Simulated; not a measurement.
# In3Rh3Sm3, r2SCAN: a self-consistent calculation at fixed positions

Program: an electronic-structure code (development build), plane waves with its own PAW datasets. The cell matches entry 1534768 of the Crystallography Open Database, at 0.980 times its volume per atom.

## Input

Lengths are in Å, energies in eV and positions fractional. Keys for the starting density, mixing and convergence are left out.

```yaml
crystal:
  lattice:
    - [3.729006, 6.458823, 0.0]
    - [-3.729006, 6.458823, 0.0]
    - [0.0, 0.0, 3.948049]
  atoms:
    - { symbol: In, position: [0.74758, 0.25242, 0.0] }
    - { symbol: In, position: [0.25242, 0.0, 0.0] }
    - { symbol: In, position: [0.0, 0.74758, 0.0] }
    - { symbol: Rh, position: [0.0, 0.0, 0.5] }
    - { symbol: Rh, position: [0.3333, 0.3334, 0.0] }
    - { symbol: Rh, position: [0.6667, 0.6666, 0.0] }
    - { symbol: Sm, position: [0.40915, 0.59085, 0.5] }
    - { symbol: Sm, position: [0.59085, 0.0, 0.5] }
    - { symbol: Sm, position: [0.0, 0.40915, 0.5] }
kpoints:
  mp_grid: { grid: [3, 3, 5], shift: [0.0, 0.0, 0.0] }
magnetization:
  spin_polarized: false
scf:
  occupations: { method: fermi_dirac, width: 0.0461 }
  lower_state_search: standard
hamiltonian:
  pseudopotentials: { kind: paw }
  xc: r2scan
basis:
  ecutwfc: 500
```

## Result

- Free energy: -60847.2163 eV per cell, -6760.8018 eV per atom (its zero depends on the PAW datasets)
- Energy extrapolated to zero smearing: -60847.1650 eV per cell
- Valence electrons: 138
- k-points at the start of the run: 23 (the crystal's symmetry wasn't imposed)
- Spin: not polarised

Electrons near each atom are the smooth valence density's integral over a sphere (radii in Å: In 1.40, Rh 1.40, Sm 1.40). The spheres may overlap, only waves up to 11 Å⁻¹ are summed, and the values aren't ionic charges.

| Atom | Electrons |
|---|---|
| In 1 | 11.66 |
| In 2 | 11.65 |
| In 3 | 11.66 |
| Rh 4 | 16.43 |
| Rh 5 | 16.35 |
| Rh 6 | 16.35 |
| Sm 7 | 13.77 |
| Sm 8 | 13.77 |
| Sm 9 | 13.77 |

Long-wave Fourier components of the smooth valence density, as its integral over the cell times exp(-iG·r), in electrons:

| h k l | d, Å | Re | Im |
|---|---|---|---|
| 0 1 0 | 6.459 | 1.67 | 0.00 |
| 1 0 0 | 6.459 | 1.68 | 0.00 |
| 1 1 0 | 6.459 | 1.68 | 0.00 |
| 0 0 1 | 3.948 | 8.31 | 0.00 |
| 1 -1 0 | 3.729 | 15.3 | 2.54 |
| 1 2 0 | 3.729 | 15.3 | 2.54 |
| 2 1 0 | 3.729 | 15.3 | -2.54 |
| 0 1 1 | 3.369 | -9.03 | 0.01 |
| 0 1 -1 | 3.369 | -9.03 | -0.01 |
| 1 0 1 | 3.369 | -9.02 | 0.00 |
| 1 0 -1 | 3.369 | -9.01 | 0.00 |
| 1 1 1 | 3.369 | -9.02 | 0.00 |
| 1 1 -1 | 3.369 | -9.01 | 0.00 |
| 0 2 0 | 3.229 | 8.96 | 0.00 |

This state isn't known to be the ground state.
